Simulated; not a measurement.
# LaO6N3, PBE: a self-consistent calculation at fixed positions

Program: an electronic-structure code (development build), plane waves with its own PAW datasets. The cell is strained, with displaced atoms. It was generated, and needn't be a real material.

## Input

Lengths are in Å, energies in eV and positions fractional. Keys for the starting density, mixing and convergence are left out.

```yaml
crystal:
  lattice:
    - [5.275769, 3.031434, 1.324099]
    - [-5.301851, 3.028946, 1.431163]
    - [-0.015195, -6.052555, 1.360054]
  atoms:
    - { symbol: La, position: [0.27515, 0.263864, 0.267008] }
    - { symbol: O, position: [0.575083, 0.166983, 0.177666] }
    - { symbol: O, position: [0.162811, 0.553799, 0.145255] }
    - { symbol: O, position: [0.159174, 0.160131, 0.562626] }
    - { symbol: O, position: [0.617797, 0.87988, 0.867399] }
    - { symbol: O, position: [0.854043, 0.613376, 0.863735] }
    - { symbol: O, position: [0.867183, 0.861466, 0.612515] }
    - { symbol: "N", position: [0.428444, 0.895976, 0.902693] }
    - { symbol: "N", position: [0.891718, 0.419054, 0.882961] }
    - { symbol: "N", position: [0.872182, 0.878841, 0.412544] }
kpoints:
  mp_grid: { grid: [5, 5, 5], shift: [0.5, 0.5, 0.5] }
magnetization:
  spin_polarized: false
scf:
  occupations: { method: fermi_dirac }
  lower_state_search: "off"
hamiltonian:
  pseudopotentials: { kind: paw }
  xc: pbe
basis:
  ecutwfc: 420
```

## Result

- Free energy: -10800.7859 eV per cell, -1080.0786 eV per atom (its zero depends on the PAW datasets)
- Energy extrapolated to zero smearing: -10800.7858 eV per cell
- Valence electrons: 62
- k-points at the start of the run: 63
- Spin: not polarised

Electrons near each atom are the smooth valence density's integral over a sphere (radii in Å: La 1.40, O 0.95, N 1.02). The spheres may overlap, only waves up to 11 Å⁻¹ are summed, and the values aren't ionic charges.

| Atom | Electrons |
|---|---|
| La 1 | 8.18 |
| O 2 | 6.01 |
| O 3 | 6.03 |
| O 4 | 5.90 |
| O 5 | 5.85 |
| O 6 | 5.80 |
| O 7 | 5.90 |
| N 8 | 5.82 |
| N 9 | 5.77 |
| N 10 | 5.71 |

Long-wave Fourier components of the smooth valence density, as its integral over the cell times exp(-iG·r), in electrons:

| h k l | d, Å | Re | Im |
|---|---|---|---|
| 1 -1 0 | 5.288 | 5.41 | 0.07 |
| 1 0 -1 | 5.256 | 5.26 | -1.40 |
| 0 1 -1 | 5.254 | 5.30 | 0.56 |
| 0 1 0 | 3.779 | 5.23 | 1.11 |
| 0 0 1 | 3.743 | 5.27 | 1.46 |
| 1 0 0 | 3.731 | 4.55 | 2.77 |
| 1 -1 -1 | 3.082 | -18.7 | 0.29 |
| 1 1 -1 | 3.055 | -18.4 | 1.09 |
| 2 -1 -1 | 3.047 | -8.54 | -2.01 |
| 1 -2 1 | 3.046 | -10.2 | 1.53 |
| 1 -1 1 | 3.029 | -18.5 | 1.48 |
| 1 1 -2 | 3.028 | -9.34 | 2.18 |
| 1 -2 0 | 2.675 | 11.0 | 3.37 |
| 0 2 -1 | 2.662 | 12.8 | -4.29 |

This state isn't known to be the ground state.
